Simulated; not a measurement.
# Tl4Sb4Mn2, r2SCAN: a self-consistent calculation at fixed positions

Program: an electronic-structure code (development build), plane waves with its own PAW datasets. The cell is a known structure type with other elements put in, at an estimated volume. It was generated, and needn't be a real material.

## Input

Lengths are in Å, energies in eV and positions fractional. Keys for the starting density, mixing and convergence are left out.

```yaml
crystal:
  lattice:
    - [0.0, 0.0, 6.374382]
    - [7.110128, 0.0, 0.0]
    - [3.555064, 6.785114, -3.187191]
  atoms:
    - { symbol: Tl, position: [0.14641, 0.18569, 0.29282] }
    - { symbol: Tl, position: [0.85359, 0.81431, 0.70718] }
    - { symbol: Tl, position: [0.35359, 0.47851, 0.70718] }
    - { symbol: Tl, position: [0.64641, 0.52149, 0.29282] }
    - { symbol: Sb, position: [0.89905, 0.28505, 0.7981] }
    - { symbol: Sb, position: [0.10095, 0.71495, 0.2019] }
    - { symbol: Sb, position: [0.60095, 0.08315, 0.2019] }
    - { symbol: Sb, position: [0.39905, 0.91685, 0.7981] }
    - { symbol: Mn, position: [0.25, 0.0, 0.0] }
    - { symbol: Mn, position: [0.75, 0.0, 0.0] }
kpoints:
  mp_grid: { grid: [3, 3, 3], shift: [0.0, 0.0, 0.5] }
magnetization:
  spin_polarized: false
scf:
  occupations: { method: fermi_dirac, width: 0.0825 }
  lower_state_search: "off"
hamiltonian:
  pseudopotentials: { kind: paw }
  xc: r2scan
basis:
  ecutwfc: 500
```

## Result

- Free energy: -79635.6337 eV per cell, -7963.5634 eV per atom (its zero depends on the PAW datasets)
- Energy extrapolated to zero smearing: -79635.5631 eV per cell
- Valence electrons: 142
- k-points at the start of the run: 8
- Spin: not polarised

Electrons near each atom are the smooth valence density's integral over a sphere (radii in Å: Tl 1.40, Sb 1.40, Mn 1.40). The spheres may overlap, only waves up to 11 Å⁻¹ are summed, and the values aren't ionic charges.

| Atom | Electrons |
|---|---|
| Tl 1 | 11.19 |
| Tl 2 | 11.19 |
| Tl 3 | 11.19 |
| Tl 4 | 11.19 |
| Sb 5 | 13.20 |
| Sb 6 | 13.20 |
| Sb 7 | 13.20 |
| Sb 8 | 13.20 |
| Mn 9 | 14.74 |
| Mn 10 | 14.74 |

Long-wave Fourier components of the smooth valence density, as its integral over the cell times exp(-iG·r), in electrons:

| h k l | d, Å | Re | Im |
|---|---|---|---|
| 0 0 1 | 6.785 | 31.6 | 0.00 |
| 0 1 0 | 6.298 | 31.2 | 0.00 |
| 0 1 1 | 6.298 | 31.2 | 0.00 |
| 1 1 1 | 3.889 | 8.25 | 0.00 |
| 1 1 -1 | 3.889 | -8.25 | 0.00 |
| 1 -1 0 | 3.889 | -8.25 | 0.00 |
| 1 -1 -2 | 3.889 | 8.25 | 0.00 |
| 0 1 2 | 3.817 | 33.9 | 0.00 |
| 0 1 -1 | 3.817 | 33.9 | 0.00 |
| 0 2 1 | 3.555 | -21.1 | 0.00 |
| 0 0 2 | 3.393 | -36.6 | 0.00 |
| 2 0 -1 | 3.187 | 45.0 | 0.00 |
| 0 2 0 | 3.149 | 18.0 | 0.00 |
| 0 2 2 | 3.149 | 18.0 | 0.00 |

This state isn't known to be the ground state.
